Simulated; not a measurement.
# Al2NaS4, PBE: a self-consistent calculation at fixed positions

Program: an electronic-structure code (development build), plane waves with its own PAW datasets. The cell is a known structure type with other elements put in, then strained and with its atoms displaced. It was generated, and needn't be a real material.

## Input

Lengths are in Å, energies in eV and positions fractional. Keys for the starting density, mixing and convergence are left out.

```yaml
crystal:
  lattice:
    - [0.002534, 5.506331, 0.001218]
    - [5.565255, 0.002534, -0.094945]
    - [2.872646, 2.753294, -5.171613]
  atoms:
    - { symbol: Al, position: [0.506965, 0.521864, 0.971927] }
    - { symbol: Na, position: [0.98673, 0.980839, 0.983372] }
    - { symbol: Al, position: [0.746226, 0.235779, 0.507689] }
    - { symbol: S, position: [0.373874, 0.401176, 0.739399] }
    - { symbol: S, position: [0.55635, 0.138248, 0.268743] }
    - { symbol: S, position: [0.874555, 0.861822, 0.703616] }
    - { symbol: S, position: [0.123783, 0.622838, 0.274894] }
kpoints:
  mp_grid: { grid: [4, 4, 4], shift: [0.5, 0.0, 0.0] }
magnetization:
  spin_polarized: false
scf:
  occupations: { method: fermi_dirac, width: 0.1139 }
  lower_state_search: "off"
hamiltonian:
  pseudopotentials: { kind: paw }
  xc: pbe
basis:
  ecutwfc: 420
```

## Result

- Free energy: -6175.0516 eV per cell, -882.1502 eV per atom (its zero depends on the PAW datasets)
- Energy extrapolated to zero smearing: -6174.9327 eV per cell
- Valence electrons: 39
- k-points at the start of the run: 32
- Spin: not polarised

Electrons near each atom are the smooth valence density's integral over a sphere (radii in Å: Al 1.40, Na 1.40, S 1.32). The spheres may overlap, only waves up to 11 Å⁻¹ are summed, and the values aren't ionic charges.

| Atom | Electrons |
|---|---|
| Al 1 | 2.43 |
| Na 2 | 8.55 |
| Al 3 | 2.20 |
| S 4 | 5.31 |
| S 5 | 5.30 |
| S 6 | 5.48 |
| S 7 | 5.26 |

Long-wave Fourier components of the smooth valence density, as its integral over the cell times exp(-iG·r), in electrons:

| h k l | d, Å | Re | Im |
|---|---|---|---|
| 0 0 1 | 5.122 | 4.91 | 1.03 |
| 0 1 1 | 4.961 | 4.60 | 1.69 |
| 1 0 0 | 4.851 | 5.23 | 0.58 |
| 1 0 1 | 4.849 | 3.99 | 0.31 |
| 0 1 0 | 4.820 | 5.30 | 0.20 |
| 1 1 1 | 3.915 | 7.11 | 1.45 |
| 1 -1 0 | 3.912 | 7.81 | -1.59 |
| 1 1 2 | 3.147 | 8.50 | -7.99 |
| 1 -1 -1 | 3.146 | 9.21 | -11.8 |
| 1 1 0 | 3.075 | 6.72 | 12.3 |
| 1 -1 1 | 3.073 | 5.75 | 11.2 |
| 0 1 2 | 2.956 | 7.49 | 0.89 |
| 1 0 -1 | 2.903 | 6.72 | -1.12 |
| 1 0 2 | 2.902 | 7.94 | 2.42 |

This state isn't known to be the ground state.
